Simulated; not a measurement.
# C3O2N2H4, a composed functional: a self-consistent calculation at fixed positions

Program: an electronic-structure code (development build), plane waves with its own PAW datasets. The system is an isolated atom, molecule or cluster in a periodic box.

## Input

Lengths are in Å, energies in eV and positions fractional. Keys for the starting density, mixing and convergence are left out.

```yaml
crystal:
  lattice:
    - [14.39848, 0.0, 0.0]
    - [0.0, 15.276886, 0.0]
    - [0.0, 0.0, 11.643754]
  atoms:
    - { symbol: C, position: [0.399762318, 0.597950353, 0.482889342] }
    - { symbol: O, position: [0.364045019, 0.520284384, 0.455445204] }
    - { symbol: C, position: [0.44423855, 0.46693054, 0.493816333] }
    - { symbol: C, position: [0.443593688, 0.377506696, 0.485923355] }
    - { symbol: "N", position: [0.514168523, 0.516420132, 0.551330154] }
    - { symbol: "N", position: [0.476181658, 0.602099767, 0.532553298] }
    - { symbol: O, position: [0.589567652, 0.5132255, 0.475536394] }
    - { symbol: H, position: [0.362830047, 0.658032329, 0.46795073] }
    - { symbol: H, position: [0.499413667, 0.341967671, 0.520302634] }
    - { symbol: H, position: [0.384568626, 0.34203662, 0.448669846] }
    - { symbol: H, position: [0.637169953, 0.542921169, 0.505863784] }
kpoints:
  mp_grid: { grid: [1, 1, 1], shift: [0.0, 0.0, 0.0] }
magnetization:
  spin_polarized: false
scf:
  occupations: { method: fixed }
  lower_state_search: "off"
hamiltonian:
  pseudopotentials: { kind: paw }
  xc: { exchange: r2scan, correlation: pbesol }
basis:
  ecutwfc: 500
```

## Result

- Free energy: -2727.5133 eV per cell, -247.9558 eV per atom (its zero depends on the PAW datasets)
- Valence electrons: 38
- k-points at the start of the run: 1
- Spin: not polarised

Electrons near each atom are the smooth valence density's integral over a sphere (radii in Å: C 1.06, O 0.95, N 1.02, H 0.66). The spheres may overlap, only waves up to 11 Å⁻¹ are summed, and the values aren't ionic charges.

| Atom | Electrons |
|---|---|
| C 1 | 5.36 |
| O 2 | 5.99 |
| C 3 | 4.73 |
| C 4 | 4.56 |
| N 5 | 5.62 |
| N 6 | 5.58 |
| O 7 | 6.07 |
| H 8 | 0.89 |
| H 9 | 0.92 |
| H 10 | 0.86 |
| H 11 | 1.27 |

Long-wave Fourier components of the smooth valence density, as its integral over the cell times exp(-iG·r), in electrons:

| h k l | d, Å | Re | Im |
|---|---|---|---|
| 0 1 0 | 15.277 | -33.0 | 2.84 |
| 1 0 0 | 14.399 | -32.2 | -7.18 |
| 0 0 1 | 11.644 | -36.0 | -1.21 |
| 1 1 0 | 10.478 | 28.5 | 3.41 |
| 1 -1 0 | 10.478 | 27.2 | 7.66 |
| 0 1 1 | 9.261 | 30.7 | -1.59 |
| 0 1 -1 | 9.261 | 31.8 | -3.77 |
| 1 0 1 | 9.054 | 29.0 | 7.03 |
| 1 0 -1 | 9.054 | 31.9 | 6.47 |
| 1 1 1 | 7.789 | -25.1 | -3.48 |
| 1 1 -1 | 7.789 | -28.8 | -2.90 |
| 1 -1 1 | 7.789 | -25.2 | -7.38 |
| 1 -1 -1 | 7.789 | -26.3 | -6.97 |
| 0 2 0 | 7.638 | 21.4 | -5.61 |

This state isn't known to be the ground state.
